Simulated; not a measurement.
# Pb2Ga2Se4, PBE: a self-consistent calculation at fixed positions

Program: an electronic-structure code (development build), plane waves with its own PAW datasets. The cell is a known structure type with other elements put in, at an estimated volume. It was generated, and needn't be a real material.

## Input

Lengths are in Å, energies in eV and positions fractional. Keys for the starting density, mixing and convergence are left out.

```yaml
crystal:
  lattice:
    - [0.0, 6.202839, 0.0]
    - [6.202839, 0.0, 0.0]
    - [3.101419, 3.101419, -5.632874]
  atoms:
    - { symbol: Pb, position: [0.0, 0.0, 0.0] }
    - { symbol: Pb, position: [0.75, 0.25, 0.5] }
    - { symbol: Ga, position: [0.5, 0.5, 0.0] }
    - { symbol: Ga, position: [0.25, 0.75, 0.5] }
    - { symbol: Se, position: [0.375, 0.4133, 0.75] }
    - { symbol: Se, position: [0.5867, 0.125, 0.25] }
    - { symbol: Se, position: [0.875, 0.8367, 0.75] }
    - { symbol: Se, position: [0.1633, 0.625, 0.25] }
kpoints:
  mp_grid: { grid: [4, 4, 3], shift: [0.0, 0.0, 0.0] }
magnetization:
  spin_polarized: false
scf:
  occupations: { method: gaussian, width: 0.0628 }
  lower_state_search: "off"
hamiltonian:
  pseudopotentials: { kind: paw }
  xc: pbe
basis:
  ecutwfc: 420
```

## Result

- Free energy: -53255.9269 eV per cell, -6656.9909 eV per atom (its zero depends on the PAW datasets)
- Energy extrapolated to zero smearing: -53255.9170 eV per cell
- Valence electrons: 118
- k-points at the start of the run: 17
- Spin: not polarised

Electrons near each atom are the smooth valence density's integral over a sphere (radii in Å: Pb 1.40, Ga 1.40, Se 1.40). The spheres may overlap, only waves up to 11 Å⁻¹ are summed, and the values aren't ionic charges.

| Atom | Electrons |
|---|---|
| Pb 1 | 12.07 |
| Pb 2 | 12.07 |
| Ga 3 | 12.10 |
| Ga 4 | 12.10 |
| Se 5 | 15.15 |
| Se 6 | 15.15 |
| Se 7 | 15.15 |
| Se 8 | 15.15 |

Long-wave Fourier components of the smooth valence density, as its integral over the cell times exp(-iG·r), in electrons:

| h k l | d, Å | Re | Im |
|---|---|---|---|
| 0 1 0 | 5.434 | -4.88 | 4.88 |
| 0 1 1 | 5.434 | -4.88 | -4.88 |
| 1 0 0 | 5.434 | -4.88 | -4.88 |
| 1 0 1 | 5.434 | -4.88 | 4.88 |
| 1 1 0 | 3.461 | 36.4 | 46.1 |
| 1 1 2 | 3.461 | 36.4 | -46.1 |
| 1 -1 1 | 3.461 | 36.4 | 46.1 |
| 1 -1 -1 | 3.461 | 36.4 | -46.1 |
| 0 1 2 | 3.212 | 2.50 | -2.50 |
| 0 1 -1 | 3.212 | 2.51 | 2.51 |
| 1 0 2 | 3.212 | 2.50 | 2.50 |
| 1 0 -1 | 3.212 | 2.51 | -2.51 |
| 0 2 1 | 3.101 | -8.05 | 0.00 |
| 2 0 1 | 3.101 | -8.05 | 0.00 |

This state isn't known to be the ground state.
